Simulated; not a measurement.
# KZn4P2, r2SCAN50: a self-consistent calculation at fixed positions

Program: an electronic-structure code (development build), plane waves with its own PAW datasets. The cell is a crystal's, with a point defect. It was generated, and needn't be a real material.

## Input

Lengths are in Å, energies in eV and positions fractional. Keys for the starting density, mixing and convergence are left out.

```yaml
crystal:
  lattice:
    - [4.126293, -0.005924, -0.052455]
    - [-2.068277, 3.601956, 0.054106]
    - [-0.144328, -2.308651, 11.761009]
  atoms:
    - { symbol: K, position: [0.482337, 0.966813, 0.502484] }
    - { symbol: Zn, position: [0.169031, 0.549554, 0.927235] }
    - { symbol: Zn, position: [0.747895, 0.48258, 0.084282] }
    - { symbol: Zn, position: [0.038961, 0.170287, 0.241805] }
    - { symbol: Zn, position: [0.948721, 0.881621, 0.748576] }
    - { symbol: P, position: [0.251259, 0.448003, 0.714618] }
    - { symbol: P, position: [0.726602, 0.563685, 0.309084] }
kpoints:
  mp_grid: { grid: [3, 3, 1], shift: [0, 0, 0] }
magnetization:
  spin_polarized: false
scf:
  occupations: { method: fermi_dirac }
hamiltonian:
  pseudopotentials: { kind: paw }
  xc: r2scan50
total_charge: 2
basis:
  ecutwfc: 500
```

## Result

The hybrid ran on the mesh above. Its free energy and density were then corrected to a 5×5×2 mesh, by adding the change that an r2SCAN run showed between the two meshes.

- Free energy: -16360.3000 eV per cell, -2337.1857 eV per atom (its zero depends on the PAW datasets)
- Valence electrons: 65
- k-points at the start of the run: 5
- Spin: not polarised

Electrons near each atom are the smooth valence density's integral over a sphere (radii in Å: K 1.40, Zn 1.40, P 1.39). The spheres may overlap, only waves up to 11 Å⁻¹ are summed, and the values aren't ionic charges.

| Atom | Electrons |
|---|---|
| K 1 | 7.78 |
| Zn 2 | 10.82 |
| Zn 3 | 10.81 |
| Zn 4 | 10.96 |
| Zn 5 | 11.18 |
| P 6 | 4.36 |
| P 7 | 4.15 |

Long-wave Fourier components of the smooth valence density, as its integral over the cell times exp(-iG·r), in electrons:

| h k l | d, Å | Re | Im |
|---|---|---|---|
| 0 0 1 | 11.776 | 9.65 | -0.37 |
| 0 0 2 | 5.888 | -8.60 | -1.41 |
| 0 0 3 | 3.925 | -1.46 | -0.94 |
| 1 -1 0 | 3.575 | 3.05 | 0.87 |
| 0 1 -1 | 3.575 | -5.84 | -3.14 |
| 1 0 0 | 3.552 | 15.7 | 1.17 |
| 0 1 0 | 3.537 | -5.58 | 1.32 |
| 1 0 -1 | 3.514 | 2.76 | -1.08 |
| 1 -1 1 | 3.491 | -2.45 | -3.05 |
| 1 -1 -1 | 3.355 | -0.74 | -1.45 |
| 0 1 -2 | 3.315 | -7.20 | 4.26 |
| 1 0 1 | 3.298 | 16.7 | 2.89 |
| 0 1 1 | 3.227 | -32.9 | 2.79 |
| 1 0 -2 | 3.208 | -30.3 | -3.58 |

This state isn't known to be the ground state.
